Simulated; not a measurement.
# TiNaS2, r2SCAN +U: a self-consistent calculation at fixed positions

Program: an electronic-structure code (development build), plane waves with its own PAW datasets. The cell is a slab in vacuum. It was generated, and needn't be a real material.

## Input

Lengths are in Å, energies in eV and positions fractional. Keys for the starting density, mixing and convergence are left out.

```yaml
crystal:
  lattice:
    - [3.422701, 0.0, 0.0]
    - [1.717554, 2.961847, 0.0]
    - [0.0, 0.0, 21.56742387]
  atoms:
    - { symbol: Ti, position: [0.774428, 0.782101, 0.55253855] }
    - { symbol: Na, position: [0.504631, 0.403017, 0.3941129] }
    - { symbol: S, position: [0.12385, 0.077754, 0.49995633] }
    - { symbol: S, position: [0.458103, 0.465566, 0.6058871] }
kpoints:
  mp_grid: { grid: [6, 6, 1], shift: [0.0, 0.0, 0.0] }
magnetization:
  spin_polarized: true
scf:
  occupations: { method: fermi_dirac, width: 0.0625 }
hamiltonian:
  pseudopotentials: { kind: paw }
  xc: r2scan
  hubbard:
    projectors: all-electron-ortho-atomic
    sites: [{ species: Ti, l: d, u: 4.97, j: 0.44 }]
efield:
  axis: 3
  dipole_correction: true
basis:
  ecutwfc: 500
```

## Result

- Free energy: -5804.1282 eV per cell, -1451.0320 eV per atom (its zero depends on the PAW datasets)
- Energy extrapolated to zero smearing: -5804.1206 eV per cell
- Valence electrons: 33
- k-points at the start of the run: 20
- Spin: collinear
- Total spin moment of the cell: about 0.6 μB

Electrons near each atom are the smooth valence density's integral over a sphere (radii in Å: Ti 1.40, Na 1.40, S 1.32). The spheres may overlap, only waves up to 11 Å⁻¹ are summed, and the values aren't ionic charges. The spin moments are the program's own, from other spheres that don't overlap.

| Atom | Electrons | Spin moment, μB |
|---|---|---|
| Ti 1 | 11.66 | 0.49 |
| Na 2 | 8.22 | 0.02 |
| S 3 | 5.76 | -0.03 |
| S 4 | 5.67 | -0.07 |

Eigenvalues of the Hubbard occupation matrices (spin up; spin down):

- Ti 1 3d: 0.12 0.13 0.34 0.40 0.69; 0.08 0.12 0.12 0.32 0.36

Long-wave Fourier components of the smooth valence density, as its integral over the cell times exp(-iG·r), in electrons:

| h k l | d, Å | Re | Im |
|---|---|---|---|
| 0 0 1 | 21.567 | -28.8 | 2.02 |
| 0 0 2 | 10.784 | 18.0 | -4.11 |
| 0 0 3 | 7.189 | -5.60 | 6.16 |
| 0 0 4 | 5.392 | -3.89 | -8.05 |
| 0 0 5 | 4.314 | 7.92 | 9.54 |
| 0 0 6 | 3.595 | -6.80 | -10.2 |
| 0 0 7 | 3.081 | 2.83 | 9.31 |
| 1 1 0 | 2.966 | 1.93 | 4.78 |
| 0 1 0 | 2.962 | -4.19 | 1.44 |
| 1 0 0 | 2.961 | -6.15 | 4.74 |
| 1 1 1 | 2.939 | 0.06 | -7.78 |
| 1 1 -1 | 2.939 | -1.28 | 0.55 |
| 0 1 1 | 2.934 | -1.69 | 0.25 |
| 0 1 -1 | 2.934 | 6.84 | -4.20 |

This state isn't known to be the ground state.
